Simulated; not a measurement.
# ErSe4Ag2Cs2, a composed functional: a self-consistent calculation at fixed positions

Program: an electronic-structure code (development build), plane waves with its own PAW datasets. The cell is a known structure type with other elements put in, at an estimated volume. It was generated, and needn't be a real material.

## Input

Lengths are in Å, energies in eV and positions fractional. Keys for the starting density, mixing and convergence are left out.

```yaml
crystal:
  lattice:
    - [6.3844231, 0.0, 0.0]
    - [3.19221105, -7.43802945, 0.0]
    - [0.0, 0.0, -6.39423341]
  atoms:
    - { symbol: Er, position: [0.0, 0.0, 0.0] }
    - { symbol: Se, position: [0.13618, 0.21242, 0.24098] }
    - { symbol: Se, position: [0.86382, 0.78758, 0.24098] }
    - { symbol: Se, position: [0.3486, 0.78758, 0.75902] }
    - { symbol: Se, position: [0.6514, 0.21242, 0.75902] }
    - { symbol: Ag, position: [0.0, 0.0, 0.5] }
    - { symbol: Ag, position: [0.5, 0.0, 0.0] }
    - { symbol: Cs, position: [0.5, 0.5, 0.2603] }
    - { symbol: Cs, position: [0.0, 0.5, 0.7397] }
kpoints:
  mp_grid: { grid: [3, 3, 3], shift: [0.0, 0.5, 0.5] }
magnetization:
  spin_polarized: false
scf:
  occupations: { method: methfessel_paxton, width: 0.0106 }
  lower_state_search: "off"
hamiltonian:
  pseudopotentials: { kind: paw }
  xc: { exchange: { slater: 0.36, b88: 0.64 }, correlation: pbe }
basis:
  ecutwfc: 420
```

## Result

- Free energy: -60007.4882 eV per cell, -6667.4987 eV per atom (its zero depends on the PAW datasets)
- Energy extrapolated to zero smearing: -60007.4880 eV per cell
- Valence electrons: 142
- k-points at the start of the run: 8
- Spin: not polarised

Electrons near each atom are the smooth valence density's integral over a sphere (radii in Å: Er 1.40, Se 1.40, Ag 1.40, Cs 1.40). The spheres may overlap, only waves up to 11 Å⁻¹ are summed, and the values aren't ionic charges.

| Atom | Electrons |
|---|---|
| Er 1 | 20.11 |
| Se 2 | 14.93 |
| Se 3 | 14.93 |
| Se 4 | 14.93 |
| Se 5 | 14.93 |
| Ag 6 | 17.96 |
| Ag 7 | 17.97 |
| Cs 8 | 6.67 |
| Cs 9 | 6.67 |

Long-wave Fourier components of the smooth valence density, as its integral over the cell times exp(-iG·r), in electrons:

| h k l | d, Å | Re | Im |
|---|---|---|---|
| 0 1 0 | 7.438 | 54.9 | 0.00 |
| 0 0 1 | 6.394 | 22.0 | 0.00 |
| 1 0 0 | 5.867 | 21.3 | 0.00 |
| 1 1 0 | 5.867 | 21.3 | 0.00 |
| 0 1 1 | 4.849 | 19.6 | 0.00 |
| 0 1 -1 | 4.849 | 19.6 | 0.00 |
| 1 0 1 | 4.323 | -13.0 | -22.3 |
| 1 0 -1 | 4.323 | -13.0 | 22.3 |
| 1 1 1 | 4.323 | -13.0 | 22.3 |
| 1 1 -1 | 4.323 | -13.0 | -22.3 |
| 1 2 0 | 3.916 | 15.7 | 0.00 |
| 1 -1 0 | 3.916 | 15.7 | 0.00 |
| 0 2 0 | 3.719 | 9.72 | 0.00 |
| 1 2 1 | 3.340 | -11.7 | 49.4 |

This state isn't known to be the ground state.
